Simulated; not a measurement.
# SbO6SrBa2, r2SCAN: a self-consistent calculation at fixed positions

Program: an electronic-structure code (development build), plane waves with its own PAW datasets. The cell is a known structure type with other elements put in, then strained and with its atoms displaced. It was generated, and needn't be a real material.

## Input

Lengths are in Å, energies in eV and positions fractional. Keys for the starting density, mixing and convergence are left out.

```yaml
crystal:
  lattice:
    - [0.019573, 4.164889, 4.318347]
    - [4.239277, -0.046241, 4.384161]
    - [4.292743, 4.284168, -0.099707]
  atoms:
    - { symbol: Sb, position: [0.997453, 0.993925, 0.001689] }
    - { symbol: O, position: [0.765301, 0.237035, 0.228961] }
    - { symbol: O, position: [0.239583, 0.768982, 0.241081] }
    - { symbol: O, position: [0.233048, 0.76681, 0.767706] }
    - { symbol: O, position: [0.769385, 0.233057, 0.749944] }
    - { symbol: O, position: [0.237683, 0.23519, 0.7639] }
    - { symbol: O, position: [0.767596, 0.768169, 0.225852] }
    - { symbol: Sr, position: [0.499771, 0.488627, 0.500837] }
    - { symbol: Ba, position: [0.252076, 0.251196, 0.24204] }
    - { symbol: Ba, position: [0.75031, 0.758125, 0.744053] }
kpoints:
  mp_grid: { grid: [4, 4, 4], shift: [0.5, 0.5, 0.0] }
magnetization:
  spin_polarized: false
scf:
  occupations: { method: fermi_dirac, width: 0.1102 }
  lower_state_search: "off"
hamiltonian:
  pseudopotentials: { kind: paw }
  xc: r2scan
basis:
  ecutwfc: 500
```

## Result

- Free energy: -25402.9439 eV per cell, -2540.2944 eV per atom (its zero depends on the PAW datasets)
- Energy extrapolated to zero smearing: -25402.8174 eV per cell
- Valence electrons: 81
- k-points at the start of the run: 32
- Spin: not polarised

Electrons near each atom are the smooth valence density's integral over a sphere (radii in Å: Sb 1.40, O 0.95, Sr 1.40, Ba 1.40). The spheres may overlap, only waves up to 11 Å⁻¹ are summed, and the values aren't ionic charges.

| Atom | Electrons |
|---|---|
| Sb 1 | 13.74 |
| O 2 | 5.70 |
| O 3 | 5.68 |
| O 4 | 5.70 |
| O 5 | 5.68 |
| O 6 | 5.65 |
| O 7 | 5.68 |
| Sr 8 | 8.50 |
| Ba 9 | 7.32 |
| Ba 10 | 7.32 |

Long-wave Fourier components of the smooth valence density, as its integral over the cell times exp(-iG·r), in electrons:

| h k l | d, Å | Re | Im |
|---|---|---|---|
| 0 0 1 | 5.069 | 7.56 | -0.02 |
| 0 1 0 | 4.985 | 8.20 | -0.11 |
| 1 1 1 | 4.918 | 6.37 | 0.03 |
| 1 0 0 | 4.886 | 7.56 | 0.14 |
| 1 1 0 | 4.399 | 17.3 | 1.34 |
| 0 1 1 | 4.256 | 17.2 | 1.05 |
| 1 0 1 | 4.245 | 17.1 | -0.03 |
| 0 1 -1 | 3.115 | 12.1 | 0.79 |
| 1 0 -1 | 3.070 | 11.9 | -0.12 |
| 1 2 1 | 3.047 | 11.6 | 1.24 |
| 1 1 2 | 3.031 | 11.5 | 0.95 |
| 2 1 1 | 2.998 | 11.3 | 1.34 |
| 1 -1 0 | 2.980 | 11.4 | -0.39 |
| 1 1 -1 | 2.674 | 2.77 | 0.29 |

This state isn't known to be the ground state.
